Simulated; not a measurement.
# Cu4Te8, PBE: a self-consistent calculation at fixed positions

Program: an electronic-structure code (development build), plane waves with its own PAW datasets. The cell is a known structure type with other elements put in, then strained and with its atoms displaced. It was generated, and needn't be a real material.

## Input

Lengths are in Å, energies in eV and positions fractional. Keys for the starting density, mixing and convergence are left out.

```yaml
crystal:
  lattice:
    - [6.274628, -0.008838, 0.032719]
    - [-0.004918, 3.442777, 0.087246]
    - [0.073282, 0.35113, 13.908222]
  atoms:
    - { symbol: Cu, position: [0.534588, 0.037372, 0.011383] }
    - { symbol: Cu, position: [0.451712, 0.466569, 0.477734] }
    - { symbol: Cu, position: [0.876242, 0.412124, 0.984867] }
    - { symbol: Cu, position: [0.107078, 0.990032, 0.497974] }
    - { symbol: Te, position: [0.315249, 0.459745, 0.078631] }
    - { symbol: Te, position: [0.726749, 0.025854, 0.594987] }
    - { symbol: Te, position: [0.412504, 0.99821, 0.356293] }
    - { symbol: Te, position: [0.680037, 0.539195, 0.843356] }
    - { symbol: Te, position: [0.880185, 0.57037, 0.380694] }
    - { symbol: Te, position: [0.108532, 0.09571, 0.882951] }
    - { symbol: Te, position: [0.797025, 0.981301, 0.174709] }
    - { symbol: Te, position: [0.250077, 0.577908, 0.6507] }
kpoints:
  mp_grid: { grid: [3, 5, 2], shift: [0.5, 0.5, 0.5] }
magnetization:
  spin_polarized: false
scf:
  occupations: { method: fermi_dirac }
  lower_state_search: "off"
hamiltonian:
  pseudopotentials: { kind: paw }
  xc: pbe
basis:
  ecutwfc: 420
```

## Result

- Free energy: -82336.1566 eV per cell, -6861.3464 eV per atom (its zero depends on the PAW datasets)
- Energy extrapolated to zero smearing: -82335.9952 eV per cell
- Valence electrons: 204
- k-points at the start of the run: 15
- Spin: not polarised

Electrons near each atom are the smooth valence density's integral over a sphere (radii in Å: Cu 1.40, Te 1.40). The spheres may overlap, only waves up to 11 Å⁻¹ are summed, and the values aren't ionic charges.

| Atom | Electrons |
|---|---|
| Cu 1 | 18.78 |
| Cu 2 | 18.72 |
| Cu 3 | 18.75 |
| Cu 4 | 18.46 |
| Te 5 | 14.18 |
| Te 6 | 13.94 |
| Te 7 | 14.15 |
| Te 8 | 14.05 |
| Te 9 | 13.97 |
| Te 10 | 14.05 |
| Te 11 | 13.92 |
| Te 12 | 13.97 |

Long-wave Fourier components of the smooth valence density, as its integral over the cell times exp(-iG·r), in electrons:

| h k l | d, Å | Re | Im |
|---|---|---|---|
| 0 0 1 | 13.894 | -1.99 | -1.69 |
| 0 0 2 | 6.947 | 64.3 | 11.3 |
| 1 0 0 | 6.274 | -8.07 | 6.34 |
| 1 0 1 | 5.741 | 4.96 | 29.0 |
| 1 0 -1 | 5.696 | -2.13 | 14.8 |
| 1 0 2 | 4.681 | -11.2 | -1.05 |
| 1 0 -2 | 4.632 | -1.15 | -14.7 |
| 0 0 3 | 4.631 | 3.23 | -3.58 |
| 1 0 3 | 3.745 | -27.3 | 21.6 |
| 1 0 -3 | 3.708 | 5.81 | -16.6 |
| 0 0 4 | 3.474 | -3.15 | 1.29 |
| 0 1 0 | 3.439 | 3.02 | -10.9 |
| 0 1 1 | 3.379 | -2.76 | -29.6 |
| 0 1 -1 | 3.300 | -6.31 | -7.82 |

This state isn't known to be the ground state.
